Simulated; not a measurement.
# Cr2F8Sr2, r2SCAN: a self-consistent calculation at fixed positions

Program: an electronic-structure code (development build), plane waves with its own PAW datasets. The cell matches entry 1534091 of the Crystallography Open Database, at 1.043 times its volume per atom.

## Input

Lengths are in Å, energies in eV and positions fractional. Keys for the starting density, mixing and convergence are left out.

```yaml
crystal:
  lattice:
    - [-2.87679931, 2.87679931, 5.53757245]
    - [2.87679931, -2.87679931, 5.53757245]
    - [2.87679931, 2.87679931, -5.53757245]
  atoms:
    - { symbol: Cr, position: [0.5, 0.0, 0.5], spin: 3.0 }
    - { symbol: Cr, position: [0.0, 0.5, 0.5], spin: 3.0 }
    - { symbol: F, position: [0.8043, 0.3043, 0.8606] }
    - { symbol: F, position: [0.3043, 0.4437, 0.5] }
    - { symbol: F, position: [0.4437, 0.9437, 0.1394] }
    - { symbol: F, position: [0.9437, 0.8043, 0.5] }
    - { symbol: F, position: [0.6957, 0.5563, 0.5] }
    - { symbol: F, position: [0.1957, 0.6957, 0.1394] }
    - { symbol: F, position: [0.0563, 0.1957, 0.5] }
    - { symbol: F, position: [0.5563, 0.0563, 0.8606] }
    - { symbol: Sr, position: [0.25, 0.25, 0.0] }
    - { symbol: Sr, position: [0.75, 0.75, 0.0] }
kpoints:
  mp_grid: { grid: [4, 4, 5], shift: [0.0, 0.0, 0.0] }
magnetization:
  spin_polarized: true
scf:
  occupations: { method: fermi_dirac }
hamiltonian:
  pseudopotentials: { kind: paw }
  xc: r2scan
basis:
  ecutwfc: 500
```

## Result

- Free energy: -20372.3483 eV per cell, -1697.6957 eV per atom (its zero depends on the PAW datasets)
- Energy extrapolated to zero smearing: -20372.3483 eV per cell
- Valence electrons: 104
- k-points at the start of the run: 27
- Spin: collinear
- Total spin moment of the cell: about 8.0 μB

Electrons near each atom are the smooth valence density's integral over a sphere (radii in Å: Cr 1.40, F 0.96, Sr 1.40). The spheres may overlap, only waves up to 11 Å⁻¹ are summed, and the values aren't ionic charges. The spin moments are the program's own, from other spheres that don't overlap.

| Atom | Electrons | Spin moment, μB |
|---|---|---|
| Cr 1 | 13.23 | 3.11 |
| Cr 2 | 13.23 | 3.11 |
| F 3 | 6.75 | 0.01 |
| F 4 | 6.75 | 0.01 |
| F 5 | 6.75 | 0.01 |
| F 6 | 6.75 | 0.01 |
| F 7 | 6.75 | 0.01 |
| F 8 | 6.75 | 0.01 |
| F 9 | 6.75 | 0.01 |
| F 10 | 6.75 | 0.01 |
| Sr 11 | 8.01 | 0.00 |
| Sr 12 | 8.01 | 0.00 |

Long-wave Fourier components of the smooth valence density, as its integral over the cell times exp(-iG·r), in electrons:

| h k l | d, Å | Re | Im |
|---|---|---|---|
| 1 1 -1 | 5.538 | 9.69 | 0.00 |
| 0 0 1 | 4.068 | -18.3 | 0.00 |
| 1 -1 0 | 4.068 | -18.3 | 0.00 |
| 0 2 -1 | 3.279 | -30.0 | 0.00 |
| 1 1 0 | 3.279 | -30.0 | 0.00 |
| 1 1 -2 | 3.279 | -30.0 | 0.00 |
| 2 0 -1 | 3.279 | -30.0 | 0.00 |
| 1 -1 1 | 2.877 | -0.71 | 0.00 |
| 1 -1 -1 | 2.877 | -0.71 | 0.00 |
| 2 2 -2 | 2.769 | -16.1 | 0.00 |
| 0 2 0 | 2.553 | 8.85 | 0.00 |
| 0 2 -2 | 2.553 | 8.85 | 0.00 |
| 2 0 0 | 2.553 | 8.85 | 0.00 |
| 2 0 -2 | 2.553 | 8.85 | 0.00 |

This state isn't known to be the ground state.
